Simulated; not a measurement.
# Tl4S6Sn2, PBE: a self-consistent calculation at fixed positions

Program: an electronic-structure code (development build), plane waves with its own PAW datasets. The cell is a known structure type with other elements put in, at an estimated volume. It was generated, and needn't be a real material.

## Input

Lengths are in Å, energies in eV and positions fractional. Keys for the starting density, mixing and convergence are left out.

```yaml
crystal:
  lattice:
    - [7.188805, 0.0, 0.0]
    - [3.594402, -6.233071, 0.0]
    - [2.390966, 0.0, -6.793296]
  atoms:
    - { symbol: Tl, position: [0.243, 0.4874, 0.5016] }
    - { symbol: Tl, position: [0.7304, 0.5126, 0.0016] }
    - { symbol: Tl, position: [0.3872, 0.175, 0.0181] }
    - { symbol: Tl, position: [0.5622, 0.825, 0.5181] }
    - { symbol: S, position: [0.7767, 0.1556, 0.8877] }
    - { symbol: S, position: [0.9323, 0.8444, 0.3877] }
    - { symbol: S, position: [0.5968, 0.5242, 0.3821] }
    - { symbol: S, position: [0.121, 0.4758, 0.8821] }
    - { symbol: S, position: [0.4684, 0.819, 0.8815] }
    - { symbol: S, position: [0.2874, 0.181, 0.3815] }
    - { symbol: Sn, position: [0.0898, 0.8204, 0.0] }
    - { symbol: Sn, position: [0.9102, 0.1796, 0.5] }
kpoints:
  mp_grid: { grid: [3, 3, 3], shift: [0.0, 0.5, 0.5] }
magnetization:
  spin_polarized: false
scf:
  occupations: { method: cold, width: 0.2777 }
  lower_state_search: "off"
hamiltonian:
  pseudopotentials: { kind: paw }
  xc: pbe
basis:
  ecutwfc: 420
```

## Result

- Free energy: -63233.4388 eV per cell, -5269.4532 eV per atom (its zero depends on the PAW datasets)
- Energy extrapolated to zero smearing: -63233.4235 eV per cell
- Valence electrons: 116
- k-points at the start of the run: 10
- Spin: not polarised

Electrons near each atom are the smooth valence density's integral over a sphere (radii in Å: Tl 1.40, S 1.32, Sn 1.40). The spheres may overlap, only waves up to 11 Å⁻¹ are summed, and the values aren't ionic charges.

| Atom | Electrons |
|---|---|
| Tl 1 | 11.50 |
| Tl 2 | 11.50 |
| Tl 3 | 11.49 |
| Tl 4 | 11.49 |
| S 5 | 5.36 |
| S 6 | 5.36 |
| S 7 | 5.47 |
| S 8 | 5.47 |
| S 9 | 5.54 |
| S 10 | 5.54 |
| Sn 11 | 12.24 |
| Sn 12 | 12.24 |

Long-wave Fourier components of the smooth valence density, as its integral over the cell times exp(-iG·r), in electrons:

| h k l | d, Å | Re | Im |
|---|---|---|---|
| 0 1 0 | 6.233 | -1.70 | 0.00 |
| 1 0 0 | 5.957 | -0.14 | -2.38 |
| 1 1 0 | 5.957 | -0.14 | -2.38 |
| 1 0 1 | 5.312 | -1.12 | -1.73 |
| 1 1 1 | 5.312 | 1.12 | 1.73 |
| 0 1 1 | 4.593 | -1.71 | 3.13 |
| 0 1 -1 | 4.593 | 1.71 | 3.13 |
| 1 0 -1 | 3.945 | 1.08 | -1.86 |
| 1 1 -1 | 3.945 | -1.08 | 1.86 |
| 1 2 0 | 3.543 | 2.87 | 2.79 |
| 1 -1 0 | 3.543 | 2.87 | 2.79 |
| 1 0 2 | 3.409 | 1.20 | 0.46 |
| 1 1 2 | 3.409 | 1.20 | 0.46 |
| 0 0 2 | 3.397 | 50.7 | 15.3 |

This state isn't known to be the ground state.
